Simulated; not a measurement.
# Si4Ge4, PBE: a self-consistent calculation at fixed positions

Program: an electronic-structure code (development build), plane waves with its own PAW datasets. The cell is a known structure type with other elements put in, at an estimated volume. It was generated, and needn't be a real material.

## Input

Lengths are in Å, energies in eV and positions fractional. Keys for the starting density, mixing and convergence are left out.

```yaml
crystal:
  lattice:
    - [4.950328, 0.0, 0.0]
    - [0.0, 4.950328, 0.0]
    - [0.0, 0.0, 4.950328]
  atoms:
    - { symbol: Si, position: [0.84, 0.84, 0.84] }
    - { symbol: Si, position: [0.66, 0.16, 0.34] }
    - { symbol: Si, position: [0.34, 0.66, 0.16] }
    - { symbol: Si, position: [0.16, 0.34, 0.66] }
    - { symbol: Ge, position: [0.14, 0.14, 0.14] }
    - { symbol: Ge, position: [0.36, 0.86, 0.64] }
    - { symbol: Ge, position: [0.64, 0.36, 0.86] }
    - { symbol: Ge, position: [0.86, 0.64, 0.36] }
kpoints:
  mp_grid: { grid: [4, 4, 4], shift: [0.0, 0.0, 0.0] }
magnetization:
  spin_polarized: false
scf:
  occupations: { method: fermi_dirac }
  lower_state_search: "off"
hamiltonian:
  pseudopotentials: { kind: paw }
  xc: pbe
basis:
  ecutwfc: 420
```

## Result

- Free energy: -19718.2114 eV per cell, -2464.7764 eV per atom (its zero depends on the PAW datasets)
- Energy extrapolated to zero smearing: -19718.1586 eV per cell
- Valence electrons: 72
- k-points at the start of the run: 11
- Spin: not polarised

Electrons near each atom are the smooth valence density's integral over a sphere (radii in Å: Si 1.40, Ge 1.40). The spheres may overlap, only waves up to 11 Å⁻¹ are summed, and the values aren't ionic charges.

| Atom | Electrons |
|---|---|
| Si 1 | 3.37 |
| Si 2 | 3.37 |
| Si 3 | 3.37 |
| Si 4 | 3.37 |
| Ge 5 | 13.13 |
| Ge 6 | 13.13 |
| Ge 7 | 13.13 |
| Ge 8 | 13.13 |

Long-wave Fourier components of the smooth valence density, as its integral over the cell times exp(-iG·r), in electrons:

| h k l | d, Å | Re | Im |
|---|---|---|---|
| 0 1 1 | 3.500 | 0.00 | -17.8 |
| 0 1 -1 | 3.500 | 0.00 | -17.8 |
| 1 0 1 | 3.500 | 0.00 | -17.8 |
| 1 0 -1 | 3.500 | 0.00 | 17.8 |
| 1 1 0 | 3.500 | 0.00 | -17.8 |
| 1 -1 0 | 3.500 | 0.00 | -17.8 |
| 1 1 1 | 2.858 | 10.3 | 14.9 |
| 1 1 -1 | 2.858 | 10.3 | -14.9 |
| 1 -1 1 | 2.858 | 10.3 | -14.9 |
| 1 -1 -1 | 2.858 | 10.3 | 14.9 |
| 0 0 2 | 2.475 | -7.22 | 0.00 |
| 0 2 0 | 2.475 | -7.22 | 0.00 |
| 2 0 0 | 2.475 | -7.22 | 0.00 |
| 0 1 2 | 2.214 | 0.00 | -19.4 |

This state isn't known to be the ground state.
